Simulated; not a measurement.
# LiZnZr2F11, r2SCAN: a self-consistent calculation at fixed positions

Program: an electronic-structure code (development build), plane waves with its own PAW datasets. The cell is a known structure type with other elements put in, at an estimated volume. It was generated, and needn't be a real material.

## Input

Lengths are in Å, energies in eV and positions fractional. Keys for the starting density, mixing and convergence are left out.

```yaml
crystal:
  lattice:
    - [4.491956, 3.33226, 0.0]
    - [4.491956, -3.33226, 0.0]
    - [3.390941, 0.0, -6.897374]
  atoms:
    - { symbol: Li, position: [0.0, 0.0, 0.0] }
    - { symbol: Zn, position: [0.0, 0.0, 0.5] }
    - { symbol: Zr, position: [0.50534, 0.50534, 0.76385] }
    - { symbol: Zr, position: [0.49466, 0.49466, 0.23615] }
    - { symbol: F, position: [0.5, 0.5, 0.5] }
    - { symbol: F, position: [0.3293, 0.6707, 0.0] }
    - { symbol: F, position: [0.6707, 0.3293, 0.0] }
    - { symbol: F, position: [0.2472, 0.2472, 0.3502] }
    - { symbol: F, position: [0.7528, 0.7528, 0.6498] }
    - { symbol: F, position: [0.267, 0.267, 0.8911] }
    - { symbol: F, position: [0.733, 0.733, 0.1089] }
    - { symbol: F, position: [0.222, 0.8098, 0.6862] }
    - { symbol: F, position: [0.1902, 0.778, 0.3138] }
    - { symbol: F, position: [0.778, 0.1902, 0.3138] }
    - { symbol: F, position: [0.8098, 0.222, 0.6862] }
kpoints:
  mp_grid: { grid: [4, 4, 3], shift: [0.5, 0.5, 0.5] }
magnetization:
  spin_polarized: false
scf:
  occupations: { method: gaussian, width: 0.1456 }
  lower_state_search: "off"
hamiltonian:
  pseudopotentials: { kind: paw }
  xc: r2scan
basis:
  ecutwfc: 500
```

## Result

- Free energy: -20850.5589 eV per cell, -1390.0373 eV per atom (its zero depends on the PAW datasets)
- Energy extrapolated to zero smearing: -20850.5589 eV per cell
- Valence electrons: 116
- k-points at the start of the run: 16
- Spin: not polarised

Electrons near each atom are the smooth valence density's integral over a sphere (radii in Å: Li 1.40, Zn 1.40, Zr 1.40, F 0.96). The spheres may overlap, only waves up to 11 Å⁻¹ are summed, and the values aren't ionic charges.

| Atom | Electrons |
|---|---|
| Li 1 | 2.51 |
| Zn 2 | 11.54 |
| Zr 3 | 10.50 |
| Zr 4 | 10.50 |
| F 5 | 6.83 |
| F 6 | 6.81 |
| F 7 | 6.81 |
| F 8 | 6.79 |
| F 9 | 6.79 |
| F 10 | 6.78 |
| F 11 | 6.78 |
| F 12 | 6.78 |
| F 13 | 6.78 |
| F 14 | 6.78 |
| F 15 | 6.78 |

Long-wave Fourier components of the smooth valence density, as its integral over the cell times exp(-iG·r), in electrons:

| h k l | d, Å | Re | Im |
|---|---|---|---|
| 0 0 1 | 6.897 | -7.89 | 0.00 |
| 0 1 0 | 5.137 | -11.8 | 0.00 |
| 1 0 0 | 5.137 | -11.8 | 0.00 |
| 0 1 1 | 4.820 | -15.1 | 0.00 |
| 1 0 1 | 4.820 | -15.1 | 0.00 |
| 1 1 1 | 4.436 | -8.16 | 0.00 |
| 1 1 0 | 4.031 | 44.7 | 0.00 |
| 0 1 -1 | 3.657 | -9.76 | 0.00 |
| 1 0 -1 | 3.657 | -9.76 | 0.00 |
| 1 1 2 | 3.489 | -4.70 | 0.00 |
| 0 0 2 | 3.449 | -2.22 | 0.00 |
| 1 -1 0 | 3.332 | 26.3 | 0.00 |
| 0 1 2 | 3.329 | 29.0 | 0.00 |
| 1 0 2 | 3.329 | 29.0 | 0.00 |

This state isn't known to be the ground state.
